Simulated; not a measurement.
# PdCl2AgCd2Au, r2SCAN: a self-consistent calculation at fixed positions

Program: an electronic-structure code (development build), plane waves with its own PAW datasets. The cell is a stack of two films. It was generated, and needn't be a real material.

## Input

Lengths are in Å, energies in eV and positions fractional. Keys for the starting density, mixing and convergence are left out.

```yaml
crystal:
  lattice:
    - [4.055298, 0.069452, -0.04123]
    - [2.087796, 3.711007, -0.072517]
    - [-0.10011, -0.145518, 10.074896]
  atoms:
    - { symbol: Pd, position: [0.942543, 0.619369, 0.226585] }
    - { symbol: Cl, position: [0.572398, 0.306609, 0.097133] }
    - { symbol: Cl, position: [0.27288, 0.888503, 0.286678] }
    - { symbol: Ag, position: [0.689436, 0.428814, 0.521128] }
    - { symbol: Cd, position: [0.117492, 0.648183, 0.622587] }
    - { symbol: Cd, position: [0.674419, 0.483862, 0.907058] }
    - { symbol: Au, position: [0.515883, 0.979654, 0.762812] }
kpoints:
  mp_grid: { grid: [5, 5, 2], shift: [0.5, 0.0, 0.5] }
magnetization:
  spin_polarized: false
scf:
  occupations: { method: fermi_dirac, width: 0.0916 }
  lower_state_search: "off"
hamiltonian:
  pseudopotentials: { kind: paw }
  xc: r2scan
basis:
  ecutwfc: 500
```

## Result

- Free energy: -46455.2079 eV per cell, -6636.4583 eV per atom (its zero depends on the PAW datasets)
- Energy extrapolated to zero smearing: -46455.1656 eV per cell
- Valence electrons: 110
- k-points at the start of the run: 25
- Spin: not polarised

Electrons near each atom are the smooth valence density's integral over a sphere (radii in Å: Pd 1.40, Cl 1.28, Ag 1.40, Cd 1.40, Au 1.40). The spheres may overlap, only waves up to 11 Å⁻¹ are summed, and the values aren't ionic charges.

| Atom | Electrons |
|---|---|
| Pd 1 | 17.26 |
| Cl 2 | 6.37 |
| Cl 3 | 6.36 |
| Ag 4 | 18.18 |
| Cd 5 | 19.10 |
| Cd 6 | 18.97 |
| Au 7 | 18.01 |

Long-wave Fourier components of the smooth valence density, as its integral over the cell times exp(-iG·r), in electrons:

| h k l | d, Å | Re | Im |
|---|---|---|---|
| 0 0 1 | 10.070 | -7.97 | 17.2 |
| 0 0 2 | 5.035 | -10.4 | -10.2 |
| 0 1 0 | 3.674 | -31.2 | 14.0 |
| 1 1 0 | 3.600 | -0.28 | -3.27 |
| 1 0 0 | 3.500 | -6.46 | 19.7 |
| 0 1 -1 | 3.483 | 3.52 | -10.4 |
| 1 1 -1 | 3.423 | -6.59 | -9.17 |
| 0 1 1 | 3.420 | 5.11 | -1.90 |
| 0 0 3 | 3.357 | -12.3 | 28.2 |
| 1 1 1 | 3.357 | -3.92 | -5.79 |
| 1 0 -1 | 3.310 | -8.39 | 26.8 |
| 1 0 1 | 3.303 | -11.9 | -10.4 |
| 0 1 -2 | 3.008 | -31.1 | -23.2 |
| 1 1 -2 | 2.972 | 6.56 | -15.1 |

This state isn't known to be the ground state.
